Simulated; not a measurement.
# Ba2CaWO6, PBE: a self-consistent calculation at fixed positions

Program: an electronic-structure code (development build), plane waves with its own PAW datasets. The cell is a slab in vacuum. It was generated, and needn't be a real material.

## Input

Lengths are in Å, energies in eV and positions fractional. Keys for the starting density, mixing and convergence are left out.

```yaml
crystal:
  lattice:
    - [5.926604, 0.0, 0.0]
    - [-2.747164, 5.109404, 0.0]
    - [0.0, 0.0, 20.75581925]
  atoms:
    - { symbol: Ba, position: [0.442923, 0.517378, 0.53186268] }
    - { symbol: Ba, position: [0.797464, 0.196763, 0.41473584] }
    - { symbol: Ca, position: [0.117073, 0.859561, 0.4741914] }
    - { symbol: W, position: [0.766966, 0.16866, 0.5904763] }
    - { symbol: O, position: [0.311362, 0.233508, 0.41044405] }
    - { symbol: O, position: [0.933492, 0.485554, 0.53615667] }
    - { symbol: O, position: [0.938239, 0.028271, 0.53586576] }
    - { symbol: O, position: [0.475414, 0.024337, 0.53407342] }
    - { symbol: O, position: [0.299296, 0.691479, 0.40952371] }
    - { symbol: O, position: [0.756793, 0.688123, 0.41293325] }
kpoints:
  mp_grid: { grid: [4, 4, 1], shift: [0.0, 0.0, 0.0] }
magnetization:
  spin_polarized: false
scf:
  occupations: { method: fermi_dirac }
  lower_state_search: "off"
hamiltonian:
  pseudopotentials: { kind: paw }
  xc: pbe
efield:
  axis: 3
  dipole_correction: true
  amplitude: -0.105
basis:
  ecutwfc: 420
```

## Result

- Free energy: -27503.0623 eV per cell, -2750.3062 eV per atom (its zero depends on the PAW datasets)
- Energy extrapolated to zero smearing: -27502.8201 eV per cell
- Valence electrons: 80
- k-points at the start of the run: 10
- Spin: not polarised

Electrons near each atom are the smooth valence density's integral over a sphere (radii in Å: Ba 1.40, Ca 1.40, W 1.40, O 0.95). The spheres may overlap, only waves up to 11 Å⁻¹ are summed, and the values aren't ionic charges.

| Atom | Electrons |
|---|---|
| Ba 1 | 7.35 |
| Ba 2 | 7.31 |
| Ca 3 | 8.88 |
| W 4 | 12.58 |
| O 5 | 5.36 |
| O 6 | 5.60 |
| O 7 | 5.64 |
| O 8 | 5.64 |
| O 9 | 5.37 |
| O 10 | 5.38 |

Long-wave Fourier components of the smooth valence density, as the integral over the cell of the density times exp(-iG·r), in electrons:

| h k l | d, Å | Re | Im |
|---|---|---|---|
| 0 0 1 | 20.756 | -71.8 | -2.86 |
| 0 0 2 | 10.378 | 50.5 | 4.09 |
| 0 0 3 | 6.919 | -23.9 | -2.44 |
| 1 0 0 | 5.220 | 3.93 | 7.99 |
| 0 0 4 | 5.189 | 0.60 | -2.25 |
| 0 1 0 | 5.109 | 7.74 | -6.07 |
| 1 0 1 | 5.062 | -10.6 | -5.49 |
| 1 0 -1 | 5.062 | 2.66 | -6.80 |
| 1 -1 0 | 5.032 | -8.60 | 3.04 |
| 0 1 1 | 4.961 | -1.20 | 7.22 |
| 0 1 -1 | 4.961 | -12.9 | 1.62 |
| 1 -1 1 | 4.890 | 3.40 | -6.87 |
| 1 -1 -1 | 4.890 | 11.1 | 3.43 |
| 1 0 2 | 4.663 | 15.0 | 0.66 |

This state isn't known to be the ground state.
